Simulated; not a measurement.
# F3LaV, PBE with spin-orbit coupling: a self-consistent calculation at fixed positions

Program: an electronic-structure code (development build), plane waves with its own PAW datasets. The cell is a known structure type with other elements put in, then strained and with its atoms displaced. It was generated, and needn't be a real material.

## Input

Lengths are in Å, energies in eV and positions fractional. Keys for the starting density, mixing and convergence are left out.

```yaml
crystal:
  lattice:
    - [4.181853, 0.012591, -0.030836]
    - [0.012591, 3.99915, 0.003962]
    - [-0.030836, 0.003962, 4.033304]
  atoms:
    - { symbol: F, position: [0.495466, 0.500429, 0.008411] }
    - { symbol: F, position: [0.997924, 0.505032, 0.484902] }
    - { symbol: F, position: [0.500225, 4.8e-05, 0.510448] }
    - { symbol: La, position: [0.997847, 0.995116, 0.008085] }
    - { symbol: V, position: [0.508213, 0.50623, 0.498157], spin: 2, spin_axis: [-0.00765, 0.00098, 0.99997] }
kpoints:
  mp_grid: { grid: [4, 5, 5], shift: [0.5, 0.5, 0.0] }
magnetization:
  noncollinear: true
  spin_orbit: true
scf:
  occupations: { method: fermi_dirac }
hamiltonian:
  pseudopotentials: { kind: paw_fr }
  xc: pbe
basis:
  ecutwfc: 420
```

## Result

- Free energy: -11594.7038 eV per cell, -2318.9408 eV per atom (its zero depends on the PAW datasets)
- Energy extrapolated to zero smearing: -11594.6187 eV per cell
- Valence electrons: 45
- k-points at the start of the run: 100
- Spin: spinor wavefunctions
- Total spin moment of the cell: about (0.0, -0.1, 3.9) μB

Electrons near each atom are the smooth valence density's integral over a sphere (radii in Å: F 0.96, La 1.40, V 1.40). The spheres may overlap, only waves up to 11 Å⁻¹ are summed, and the values aren't ionic charges. The spin moments are the program's own, under a smooth weight round each atom that overlaps its neighbours', so an atom can show some of a neighbour's spin and they needn't add up to the total.

| Atom | Electrons | Spin moment (x, y, z), μB |
|---|---|---|
| F 1 | 6.76 | 0.00, -0.01, 0.34 |
| F 2 | 6.73 | 0.00, -0.01, 0.31 |
| F 3 | 6.76 | 0.00, -0.01, 0.35 |
| La 4 | 8.30 | 0.00, -0.01, 0.25 |
| V 5 | 12.72 | -0.02, -0.07, 2.43 |

Long-wave Fourier components of the smooth valence density, as its integral over the cell times exp(-iG·r), in electrons:

| h k l | d, Å | Re | Im |
|---|---|---|---|
| 1 0 0 | 4.181 | -9.91 | 0.53 |
| 0 0 1 | 4.033 | -9.96 | -0.92 |
| 0 1 0 | 3.999 | -10.0 | 0.78 |
| 1 0 -1 | 2.925 | 6.81 | 0.06 |
| 1 1 0 | 2.899 | 6.68 | -0.34 |
| 1 0 1 | 2.881 | 6.66 | -1.26 |
| 1 -1 0 | 2.881 | 6.65 | -0.23 |
| 0 1 1 | 2.843 | 6.50 | 0.67 |
| 0 1 -1 | 2.837 | 6.42 | -1.39 |
| 1 1 -1 | 2.364 | 9.34 | 1.09 |
| 1 -1 -1 | 2.358 | 9.31 | 0.71 |
| 1 1 1 | 2.344 | 9.28 | 0.45 |
| 1 -1 1 | 2.331 | 9.17 | 0.07 |
| 2 0 0 | 2.091 | 20.4 | -0.25 |

This state isn't known to be the ground state.
